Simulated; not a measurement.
# Sn, a composed functional: a self-consistent calculation at fixed positions

Program: an electronic-structure code (development build), plane waves with its own PAW datasets. The cell is a known structure type with other elements put in, at an estimated volume. It was generated, and needn't be a real material.

## Input

Lengths are in Å, energies in eV and positions fractional. Keys for the starting density, mixing and convergence are left out.

```yaml
crystal:
  lattice:
    - [-2.134416, 2.134416, 2.134416]
    - [2.134416, -2.134416, 2.134416]
    - [2.134416, 2.134416, -2.134416]
  atoms:
    - { symbol: Sn, position: [0.0, 0.0, 0.0] }
kpoints:
  mp_grid: { grid: [6, 6, 6], shift: [0.0, 0.0, 0.0] }
magnetization:
  spin_polarized: false
scf:
  occupations: { method: fermi_dirac }
  lower_state_search: "off"
hamiltonian:
  pseudopotentials: { kind: paw }
  xc: { exchange: { rpbe: 0.43, slater: 0.57 }, correlation: pbe }
basis:
  ecutwfc: 420
```

## Result

- Free energy: -5912.3964 eV per cell, -5912.3964 eV per atom (its zero depends on the PAW datasets)
- Energy extrapolated to zero smearing: -5912.3882 eV per cell
- Valence electrons: 14
- k-points at the start of the run: 16
- Spin: not polarised

Electrons near each atom are the smooth valence density's integral over a sphere (radii in Å: Sn 1.40). The spheres may overlap, only waves up to 11 Å⁻¹ are summed, and the values aren't ionic charges.

| Atom | Electrons |
|---|---|
| Sn 1 | 11.92 |

Long-wave Fourier components of the smooth valence density, as its integral over the cell times exp(-iG·r), in electrons:

| h k l | d, Å | Re | Im |
|---|---|---|---|
| 0 0 1 | 3.018 | 8.09 | 0.00 |
| 0 1 0 | 3.018 | 8.09 | 0.00 |
| 0 1 -1 | 3.018 | 8.09 | 0.00 |
| 1 0 0 | 3.018 | 8.09 | 0.00 |
| 1 0 -1 | 3.018 | 8.09 | 0.00 |
| 1 -1 0 | 3.018 | 8.09 | 0.00 |
| 1 1 -1 | 2.134 | 5.71 | 0.00 |
| 1 -1 1 | 2.134 | 5.71 | 0.00 |
| 1 -1 -1 | 2.134 | 5.71 | 0.00 |
| 0 1 1 | 1.743 | 4.31 | 0.00 |
| 0 1 -2 | 1.743 | 4.31 | 0.00 |
| 0 2 -1 | 1.743 | 4.31 | 0.00 |
| 1 0 1 | 1.743 | 4.31 | 0.00 |
| 1 0 -2 | 1.743 | 4.31 | 0.00 |

This state isn't known to be the ground state.
